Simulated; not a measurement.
# La2Ge4Si2Li, revPBE with spin-orbit coupling: a self-consistent calculation at fixed positions

Program: an electronic-structure code (development build), plane waves with its own PAW datasets. The cell is strained, with displaced atoms. It was generated, and needn't be a real material.

## Input

Lengths are in Å, energies in eV and positions fractional. Keys for the starting density, mixing and convergence are left out.

```yaml
crystal:
  lattice:
    - [4.136797, 0.022033, -0.013515]
    - [2.012421, -10.437451, 0.063459]
    - [0.014246, 0.029133, -4.346751]
  atoms:
    - { symbol: La, position: [0.154405, 0.663969, 0.019023] }
    - { symbol: La, position: [0.81695, 0.324694, 0.019194] }
    - { symbol: Ge, position: [0.035404, 0.874337, 0.475706] }
    - { symbol: Ge, position: [0.950818, 0.123113, 0.501656] }
    - { symbol: Ge, position: [0.442555, 0.10439, 0.003984] }
    - { symbol: Ge, position: [0.533635, 0.890312, 0.976413] }
    - { symbol: Si, position: [0.323261, 0.421199, 0.492471] }
    - { symbol: Si, position: [0.736023, 0.565715, 0.486798] }
    - { symbol: Li, position: [0.962087, 0.998787, 0.014213] }
kpoints:
  mp_grid: { grid: [5, 2, 4], shift: [0.5, 0.0, 0.5] }
magnetization:
  noncollinear: true
  spin_orbit: true
scf:
  occupations: { method: fermi_dirac, width: 0.0764 }
hamiltonian:
  pseudopotentials: { kind: paw_fr }
  xc: revpbe
basis:
  ecutwfc: 420
```

## Result

- Free energy: -31204.9284 eV per cell, -3467.2143 eV per atom (its zero depends on the PAW datasets)
- Energy extrapolated to zero smearing: -31204.9098 eV per cell
- Valence electrons: 89
- k-points at the start of the run: 20
- Spin: spinor wavefunctions, with every site's spin moment under 0.01 μB

Electrons near each atom are the smooth valence density's integral over a sphere (radii in Å: La 1.40, Ge 1.40, Si 1.40, Li 1.40). The spheres may overlap, only waves up to 11 Å⁻¹ are summed, and the values aren't ionic charges.

| Atom | Electrons |
|---|---|
| La 1 | 8.29 |
| La 2 | 8.31 |
| Ge 3 | 12.86 |
| Ge 4 | 12.87 |
| Ge 5 | 13.12 |
| Ge 6 | 13.09 |
| Si 7 | 3.24 |
| Si 8 | 3.23 |
| Li 9 | 3.75 |

Long-wave Fourier components of the smooth valence density, as its integral over the cell times exp(-iG·r), in electrons:

| h k l | d, Å | Re | Im |
|---|---|---|---|
| 0 1 0 | 10.447 | 26.9 | -0.09 |
| 0 2 0 | 5.224 | 3.23 | -0.08 |
| 0 0 1 | 4.346 | 10.9 | -2.31 |
| 1 0 0 | 4.066 | 7.10 | 0.64 |
| 1 1 0 | 4.050 | 6.53 | 0.57 |
| 0 1 -1 | 4.032 | 1.61 | -0.56 |
| 0 1 1 | 3.994 | 1.72 | 0.80 |
| 1 -1 0 | 3.573 | -7.71 | -0.94 |
| 1 2 0 | 3.540 | -10.7 | -2.12 |
| 0 3 0 | 3.482 | -12.3 | 0.23 |
| 0 2 -1 | 3.363 | -0.20 | -0.85 |
| 0 2 1 | 3.319 | -0.34 | 0.24 |
| 1 0 1 | 2.983 | -31.1 | -4.65 |
| 1 1 1 | 2.968 | -26.3 | -4.27 |

This state isn't known to be the ground state.
